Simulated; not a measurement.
# K2NiO2, B3LYP: a self-consistent calculation at fixed positions

Program: an electronic-structure code (development build), plane waves with its own PAW datasets. The cell is strained, with displaced atoms. It was generated, and needn't be a real material.

## Input

Lengths are in Å, energies in eV and positions fractional. Keys for the starting density, mixing and convergence are left out.

```yaml
crystal:
  lattice:
    - [0.005184, 3.945607, -0.009952]
    - [3.942321, 0.005184, -0.010917]
    - [1.991481, 1.991557, -6.410789]
  atoms:
    - { symbol: K, position: [0.657007, 0.621987, 0.688234] }
    - { symbol: K, position: [0.338667, 0.336694, 0.312081] }
    - { symbol: Ni, position: [0.031833, 0.018961, 0.985107], spin: 2.0 }
    - { symbol: O, position: [0.886407, 0.844554, 0.271642] }
    - { symbol: O, position: [0.108339, 0.157485, 0.736064] }
kpoints:
  mp_grid: { grid: [3, 3, 2], shift: [0, 0, 0] }
magnetization:
  spin_polarized: true
scf:
  occupations: { method: fermi_dirac, width: 0.0223 }
hamiltonian:
  pseudopotentials: { kind: paw }
  xc: b3lyp
basis:
  ecutwfc: 420
```

## Result

The hybrid ran on the mesh above. Its free energy and density were then corrected to a 5×5×3 mesh, by adding the change that a BLYP run showed between the two meshes.

- Free energy: -10073.8468 eV per cell, -2014.7694 eV per atom (its zero depends on the PAW datasets)
- Valence electrons: 48
- k-points at the start of the run: 10
- Spin: collinear
- Total spin moment of the cell: about 2.0 μB

Electrons near each atom are the smooth valence density's integral over a sphere (radii in Å: K 1.40, Ni 1.38, O 0.95). The spheres may overlap, only waves up to 11 Å⁻¹ are summed, and the values aren't ionic charges. The spin moments are the program's own, from other spheres that don't overlap.

| Atom | Electrons | Spin moment, μB |
|---|---|---|
| K 1 | 7.87 | 0.00 |
| K 2 | 7.87 | 0.00 |
| Ni 3 | 18.54 | 1.32 |
| O 4 | 5.60 | 0.25 |
| O 5 | 5.77 | 0.28 |

Long-wave Fourier components of the smooth valence density, as its integral over the cell times exp(-iG·r), in electrons:

| h k l | d, Å | Re | Im |
|---|---|---|---|
| 0 0 1 | 6.400 | 9.48 | 1.52 |
| 1 0 1 | 3.776 | 13.5 | -1.72 |
| 0 1 1 | 3.773 | 16.8 | -1.39 |
| 1 0 0 | 3.765 | 15.9 | -2.87 |
| 0 1 0 | 3.762 | 12.9 | -2.74 |
| 0 0 2 | 3.200 | -3.37 | 3.11 |
| 1 0 2 | 2.904 | 15.0 | 0.19 |
| 0 1 2 | 2.904 | 16.5 | 2.50 |
| 1 0 -1 | 2.890 | 15.8 | -3.96 |
| 0 1 -1 | 2.888 | 14.4 | -1.72 |
| 1 1 1 | 2.792 | 30.6 | -1.68 |
| 1 -1 0 | 2.785 | 30.5 | -1.93 |
| 1 1 2 | 2.567 | 7.55 | -2.10 |
| 1 -1 -1 | 2.554 | 9.43 | -1.64 |

This state isn't known to be the ground state.
